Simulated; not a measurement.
# TiZr, PBEsol +U: a self-consistent calculation at fixed positions

Program: an electronic-structure code (development build), plane waves with its own PAW datasets. The system is an isolated atom, molecule or cluster in a periodic box.

## Input

Lengths are in Å, energies in eV and positions fractional. Keys for the starting density, mixing and convergence are left out.

```yaml
crystal:
  lattice:
    - [11.87224, 0.0, 0.0]
    - [0.0, 12.089887, 0.0]
    - [0.0, 0.0, 11.392849]
  atoms:
    - { symbol: Ti, position: [0.521702, 0.988467, 0.166224] }
    - { symbol: Zr, position: [0.282419, 0.952551, 0.087086] }
kpoints:
  mp_grid: { grid: [1, 1, 1], shift: [0.0, 0.0, 0.0] }
magnetization:
  spin_polarized: false
scf:
  occupations: { method: cold, width: 0.0804 }
  lower_state_search: "off"
hamiltonian:
  pseudopotentials: { kind: paw }
  xc: pbesol
  hubbard:
    projectors: atomic
    sites: [{ species: Ti, l: d, u: 3.0, j: 0.75 }]
basis:
  ecutwfc: 420
```

## Result

- Free energy: -6589.2308 eV per cell, -3294.6154 eV per atom (its zero depends on the PAW datasets)
- Energy extrapolated to zero smearing: -6589.2343 eV per cell
- Valence electrons: 24
- k-points at the start of the run: 1
- Spin: not polarised

Electrons near each atom are the smooth valence density's integral over a sphere (radii in Å: Ti 1.40, Zr 1.40). The spheres may overlap, only waves up to 11 Å⁻¹ are summed, and the values aren't ionic charges.

| Atom | Electrons |
|---|---|
| Ti 1 | 10.45 |
| Zr 2 | 9.71 |

Eigenvalues of the Hubbard occupation matrices (for one spin):

- Ti 1 3d: 0.00 0.00 0.04 0.66 0.66

Long-wave Fourier components of the smooth valence density, as its integral over the cell times exp(-iG·r), in electrons:

| h k l | d, Å | Re | Im |
|---|---|---|---|
| 0 1 0 | 12.090 | 22.3 | 4.16 |
| 1 0 0 | 11.872 | -13.7 | -9.65 |
| 0 0 1 | 11.393 | 15.3 | -15.7 |
| 1 1 0 | 8.471 | -10.1 | -10.1 |
| 1 -1 0 | 8.471 | -16.0 | -7.11 |
| 0 1 1 | 8.291 | 16.5 | -11.7 |
| 0 1 -1 | 8.291 | 11.8 | 17.8 |
| 1 0 1 | 8.220 | -11.6 | 2.33 |
| 1 0 -1 | 8.220 | -3.19 | -18.7 |
| 1 1 1 | 6.798 | -9.37 | 0.33 |
| 1 1 -1 | 6.798 | 0.09 | -16.9 |
| 1 -1 1 | 6.798 | -12.2 | 5.07 |
| 1 -1 -1 | 6.798 | -6.64 | -17.9 |
| 0 2 0 | 6.045 | 18.1 | 6.89 |

This state isn't known to be the ground state.
